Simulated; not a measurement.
# F4Cu4O4H4, PBE: a self-consistent calculation at fixed positions

Program: an electronic-structure code (development build), plane waves with its own PAW datasets. The cell is strained, with displaced atoms. It was generated, and needn't be a real material.

## Input

Lengths are in Å, energies in eV and positions fractional. Keys for the starting density, mixing and convergence are left out.

```yaml
crystal:
  lattice:
    - [5.228914, 0.02487, -0.007816]
    - [0.029913, 6.076965, 0.181815]
    - [-1.954452, 0.124021, 4.623244]
  atoms:
    - { symbol: F, position: [0.372252, 0.378953, 0.736892] }
    - { symbol: F, position: [0.131443, 0.889636, 0.262721] }
    - { symbol: F, position: [0.651835, 0.612522, 0.262923] }
    - { symbol: F, position: [0.849938, 0.111173, 0.728997] }
    - { symbol: Cu, position: [0.27452, 0.122107, 0.976644] }
    - { symbol: Cu, position: [0.246488, 0.623433, 0.996418] }
    - { symbol: Cu, position: [0.746394, 0.885588, 0.997509] }
    - { symbol: Cu, position: [0.757648, 0.375628, 0.996345] }
    - { symbol: O, position: [0.161307, 0.367295, 0.162792] }
    - { symbol: O, position: [0.359008, 0.849422, 0.813084] }
    - { symbol: O, position: [0.835682, 0.60947, 0.810324] }
    - { symbol: O, position: [0.642802, 0.133443, 0.1581] }
    - { symbol: H, position: [0.187334, 0.377292, 0.37937] }
    - { symbol: H, position: [0.296054, 0.86685, 0.596911] }
    - { symbol: H, position: [0.806713, 0.637128, 0.620836] }
    - { symbol: H, position: [0.701663, 0.128362, 0.37957] }
kpoints:
  mp_grid: { grid: [4, 3, 4], shift: [0.0, 0.0, 0.0] }
magnetization:
  spin_polarized: false
scf:
  occupations: { method: fermi_dirac }
  lower_state_search: "off"
hamiltonian:
  pseudopotentials: { kind: paw }
  xc: pbe
basis:
  ecutwfc: 420
```

## Result

- Free energy: -32061.8284 eV per cell, -2003.8643 eV per atom (its zero depends on the PAW datasets)
- Energy extrapolated to zero smearing: -32061.6801 eV per cell
- Valence electrons: 132
- k-points at the start of the run: 26
- Spin: not polarised

Electrons near each atom are the smooth valence density's integral over a sphere (radii in Å: F 0.96, Cu 1.40, O 0.95, H 0.66). The spheres may overlap, only waves up to 11 Å⁻¹ are summed, and the values aren't ionic charges.

| Atom | Electrons |
|---|---|
| F 1 | 6.73 |
| F 2 | 6.71 |
| F 3 | 6.71 |
| F 4 | 6.72 |
| Cu 5 | 19.18 |
| Cu 6 | 19.23 |
| Cu 7 | 19.15 |
| Cu 8 | 19.53 |
| O 9 | 5.83 |
| O 10 | 5.89 |
| O 11 | 5.96 |
| O 12 | 5.92 |
| H 13 | 0.87 |
| H 14 | 0.98 |
| H 15 | 1.22 |
| H 16 | 0.91 |

Long-wave Fourier components of the smooth valence density, as its integral over the cell times exp(-iG·r), in electrons:

| h k l | d, Å | Re | Im |
|---|---|---|---|
| 0 1 0 | 6.069 | 0.09 | -1.10 |
| 1 0 0 | 4.811 | -2.90 | 1.38 |
| 0 0 1 | 4.614 | 71.5 | 4.19 |
| 1 0 -1 | 4.268 | -3.72 | 1.88 |
| 1 1 0 | 3.830 | 1.44 | 1.88 |
| 0 1 1 | 3.782 | 3.19 | -0.92 |
| 1 -1 0 | 3.713 | -0.36 | -1.20 |
| 0 1 -1 | 3.573 | -2.86 | -2.16 |
| 1 -1 -1 | 3.535 | -5.54 | 0.85 |
| 1 1 -1 | 3.449 | -4.64 | 3.22 |
| 0 2 0 | 3.034 | 4.35 | -0.26 |
| 1 0 1 | 2.824 | -1.07 | -1.51 |
| 1 1 1 | 2.615 | -6.46 | 1.42 |
| 0 2 1 | 2.607 | 3.72 | -0.17 |

This state isn't known to be the ground state.
